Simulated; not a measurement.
# Zn6In5, a composed functional: a self-consistent calculation at fixed positions

Program: an electronic-structure code (development build), plane waves with its own PAW datasets. The cell is a known structure type with other elements put in, then strained and with its atoms displaced. It was generated, and needn't be a real material.

## Input

Lengths are in Å, energies in eV and positions fractional. Keys for the starting density, mixing and convergence are left out.

```yaml
crystal:
  lattice:
    - [7.639028, 0.083399, -0.068406]
    - [-3.747288, 6.689403, 0.150163]
    - [-0.036557, 0.071557, 4.056432]
  atoms:
    - { symbol: Zn, position: [0.224312, 0.040628, 0.002717] }
    - { symbol: Zn, position: [0.794223, 0.824819, 0.96002] }
    - { symbol: Zn, position: [0.974492, 0.181899, 0.980048] }
    - { symbol: In, position: [0.341292, 0.664006, 0.943995] }
    - { symbol: In, position: [0.662436, 0.361843, 0.027847] }
    - { symbol: In, position: [0.438274, 0.054996, 0.547604] }
    - { symbol: In, position: [0.615064, 0.632211, 0.513295] }
    - { symbol: In, position: [0.000669, 0.388777, 0.498847] }
    - { symbol: Zn, position: [0.699848, 0.023147, 0.487605] }
    - { symbol: Zn, position: [0.269929, 0.278763, 0.500657] }
    - { symbol: Zn, position: [0.974351, 0.686483, 0.556857] }
kpoints:
  mp_grid: { grid: [3, 3, 5], shift: [0.5, 0.5, 0.0] }
magnetization:
  spin_polarized: false
scf:
  occupations: { method: fermi_dirac, width: 0.011 }
  lower_state_search: "off"
hamiltonian:
  pseudopotentials: { kind: paw }
  xc: { exchange: pbe, correlation: pbe }
basis:
  ecutwfc: 420
```

## Result

- Free energy: -47898.4290 eV per cell, -4354.4026 eV per atom (its zero depends on the PAW datasets)
- Energy extrapolated to zero smearing: -47898.4274 eV per cell
- Valence electrons: 137
- k-points at the start of the run: 23
- Spin: not polarised

Electrons near each atom are the smooth valence density's integral over a sphere (radii in Å: Zn 1.40, In 1.40). The spheres may overlap, only waves up to 11 Å⁻¹ are summed, and the values aren't ionic charges.

| Atom | Electrons |
|---|---|
| Zn 1 | 11.38 |
| Zn 2 | 11.50 |
| Zn 3 | 11.50 |
| In 4 | 11.40 |
| In 5 | 11.48 |
| In 6 | 11.93 |
| In 7 | 11.80 |
| In 8 | 11.83 |
| Zn 9 | 11.64 |
| Zn 10 | 11.33 |
| Zn 11 | 11.28 |

Long-wave Fourier components of the smooth valence density, as its integral over the cell times exp(-iG·r), in electrons:

| h k l | d, Å | Re | Im |
|---|---|---|---|
| 0 1 0 | 6.727 | 5.93 | -6.99 |
| 1 0 0 | 6.705 | 1.89 | 6.12 |
| 1 -1 0 | 6.579 | 7.24 | 2.80 |
| 0 0 1 | 4.054 | -9.41 | 11.2 |
| 1 1 0 | 3.905 | -16.3 | -7.71 |
| 1 -2 0 | 3.830 | -1.47 | -7.79 |
| 2 -1 0 | 3.818 | -6.81 | 8.47 |
| 0 1 1 | 3.527 | 0.20 | 3.00 |
| 1 -1 -1 | 3.504 | 10.0 | -0.18 |
| 1 0 1 | 3.471 | 6.86 | -0.77 |
| 1 0 -1 | 3.467 | 3.15 | -3.44 |
| 0 1 -1 | 3.420 | 14.8 | 1.35 |
| 1 -1 1 | 3.401 | 9.22 | 0.12 |
| 0 2 0 | 3.363 | -7.48 | -14.3 |

This state isn't known to be the ground state.
